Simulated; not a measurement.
# F2O2KAm, PBE +U with spin-orbit coupling: a self-consistent calculation at fixed positions

Program: an electronic-structure code (development build), plane waves with its own PAW datasets. The cell matches entry 4124620 of the Crystallography Open Database, at 1.042 times its volume per atom.

## Input

Lengths are in Å, energies in eV and positions fractional. Keys for the starting density, mixing and convergence are left out.

```yaml
crystal:
  lattice:
    - [1.330617, -4.065007, 0.0]
    - [0.0, 2.25028, -3.637455]
    - [5.543965, 4.065007, 0.0]
  atoms:
    - { symbol: F, position: [0.356, 0.644, 0.068] }
    - { symbol: F, position: [0.644, 0.356, 0.932] }
    - { symbol: O, position: [0.102, 0.898, 0.306] }
    - { symbol: O, position: [0.898, 0.102, 0.694] }
    - { symbol: K, position: [0.5, 0.5, 0.5] }
    - { symbol: Am, position: [0.0, 0.0, 0.0], spin: 6, spin_axis: [0.80644, 0.59131, 0.0] }
kpoints:
  mp_grid: { grid: [5, 5, 3], shift: [0.0, 0.0, 0.5] }
magnetization:
  noncollinear: true
  spin_orbit: true
scf:
  occupations: { method: methfessel_paxton, width: 0.1152 }
hamiltonian:
  pseudopotentials: { kind: paw_fr }
  xc: pbe
  hubbard:
    projectors: all-electron-ortho-atomic
    sites: [{ species: Am, l: f, u_eff: 2.94 }]
basis:
  ecutwfc: 420
```

## Result

- Free energy: -20013.4658 eV per cell, -3335.5776 eV per atom (its zero depends on the PAW datasets)
- Energy extrapolated to zero smearing: -20013.4658 eV per cell
- Valence electrons: 52
- k-points at the start of the run: 38
- Spin: spinor wavefunctions
- Total spin moment of the cell: about (0.0, -1.9, 3.0) μB

Electrons near each atom are the smooth valence density's integral over a sphere (radii in Å: F 0.96, O 0.95, K 1.40, Am 1.40). The spheres may overlap, only waves up to 11 Å⁻¹ are summed, and the values aren't ionic charges. The spin moments are the program's own, under a smooth weight round each atom that overlaps its neighbours', so an atom can show some of a neighbour's spin and they needn't add up to the total.

| Atom | Electrons | Spin moment (x, y, z), μB |
|---|---|---|
| F 1 | 6.71 | 0.00, -0.04, 0.06 |
| F 2 | 6.71 | 0.00, -0.04, 0.06 |
| O 3 | 5.61 | 0.00, 0.09, -0.14 |
| O 4 | 5.61 | 0.00, 0.09, -0.14 |
| K 5 | 7.86 | 0.00, 0.01, -0.01 |
| Am 6 | 14.58 | 0.00, -1.98, 3.21 |

Eigenvalues of the Hubbard occupation matrices (spin and orbital together):

- Am 6 5f: 0.01 0.01 0.01 0.03 0.10 0.11 0.26 0.26 0.40 0.72 1.00 1.00 1.00 1.00

Long-wave Fourier components of the smooth valence density, as the integral over the cell of the density times exp(-iG·r), in electrons:

| h k l | d, Å | Re | Im |
|---|---|---|---|
| 0 0 1 | 6.416 | 14.6 | 0.00 |
| 0 1 0 | 3.638 | 4.87 | 0.00 |
| 1 0 0 | 3.638 | 4.86 | 0.00 |
| 1 -1 -1 | 3.638 | 4.87 | 0.00 |
| 0 1 1 | 3.457 | 15.5 | 0.00 |
| 1 -1 0 | 3.457 | 15.5 | 0.00 |
| 1 0 -1 | 3.457 | 15.5 | 0.00 |
| 0 0 2 | 3.208 | 14.7 | 0.00 |
| 1 0 1 | 2.935 | -3.80 | 0.00 |
| 0 1 -1 | 2.935 | -3.82 | 0.00 |
| 1 -1 -2 | 2.935 | -3.82 | 0.00 |
| 0 1 2 | 2.669 | -3.42 | 0.00 |
| 1 -1 1 | 2.669 | -3.42 | 0.00 |
| 1 0 -2 | 2.669 | -3.40 | 0.00 |

This state isn't known to be the ground state. An open f shell has many self-consistent states, and a run often ends in a higher one.
